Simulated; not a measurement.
# H2Cl2Er2, a composed functional: a self-consistent calculation at fixed positions

Program: an electronic-structure code (development build), plane waves with its own PAW datasets. The cell matches entry 1530725 of the Crystallography Open Database, at 0.985 times its volume per atom.

## Input

Lengths are in Å, energies in eV and positions fractional. Keys for the starting density, mixing and convergence are left out.

```yaml
crystal:
  lattice:
    - [1.84288, 3.191962, 0.0]
    - [-1.84288, 3.191962, 0.0]
    - [-1.84288, 1.063984, 9.016097]
  atoms:
    - { symbol: H, position: [0.198, 0.604, 0.594] }
    - { symbol: H, position: [0.802, 0.396, 0.406] }
    - { symbol: Cl, position: [0.3893, 0.2214, 0.1679] }
    - { symbol: Cl, position: [0.6107, 0.7786, 0.8321] }
    - { symbol: Er, position: [0.11723, 0.76554, 0.35169], spin: 3.0 }
    - { symbol: Er, position: [0.88277, 0.23446, 0.64831], spin: -3.0 }
kpoints:
  mp_grid: { grid: [6, 6, 2], shift: [0, 0, 0] }
magnetization:
  spin_polarized: true
scf:
  occupations: { method: fermi_dirac }
hamiltonian:
  pseudopotentials: { kind: paw }
  xc: { exchange: pbe, correlation: pbe, exx: { coeff: 0.375 } }
basis:
  ecutwfc: 420
```

## Result

- Free energy: -26372.2119 eV per cell, -4395.3687 eV per atom (its zero depends on the PAW datasets)
- Energy extrapolated to zero smearing: -26372.2105 eV per cell
- Valence electrons: 60
- k-points at the start of the run: 26
- Spin: collinear
- Total spin moment of the cell: about 0.0 μB

Electrons near each atom are the smooth valence density's integral over a sphere (radii in Å: H 0.66, Cl 1.28, Er 1.40). The spheres may overlap, only waves up to 11 Å⁻¹ are summed, and the values aren't ionic charges. The spin moments are the program's own, from other spheres that don't overlap.

| Atom | Electrons | Spin moment, μB |
|---|---|---|
| H 1 | 0.72 | 0.00 |
| H 2 | 0.72 | 0.00 |
| Cl 3 | 6.31 | 0.00 |
| Cl 4 | 6.31 | 0.00 |
| Er 5 | 19.84 | 3.00 |
| Er 6 | 19.84 | -3.00 |

Long-wave Fourier components of the smooth valence density, as its integral over the cell times exp(-iG·r), in electrons:

| h k l | d, Å | Re | Im |
|---|---|---|---|
| 0 0 1 | 9.016 | -19.9 | 0.00 |
| 0 0 2 | 4.508 | -14.6 | 0.00 |
| 0 1 1 | 3.170 | 16.5 | 0.00 |
| 1 0 0 | 3.170 | 16.5 | 0.00 |
| 1 1 0 | 3.170 | 16.5 | 0.00 |
| 0 1 0 | 3.107 | 3.08 | 0.00 |
| 1 0 -1 | 3.107 | 3.08 | 0.00 |
| 1 1 1 | 3.107 | 3.08 | 0.00 |
| 0 0 3 | 3.005 | 20.2 | 0.00 |
| 0 1 2 | 2.886 | -33.1 | 0.00 |
| 1 0 1 | 2.886 | -33.1 | 0.00 |
| 1 1 -1 | 2.886 | -33.1 | 0.00 |
| 0 1 -1 | 2.749 | -16.0 | 0.00 |
| 1 0 -2 | 2.749 | -16.0 | 0.00 |

This state isn't known to be the ground state. An open f shell has many self-consistent states, and a run often ends in a higher one.
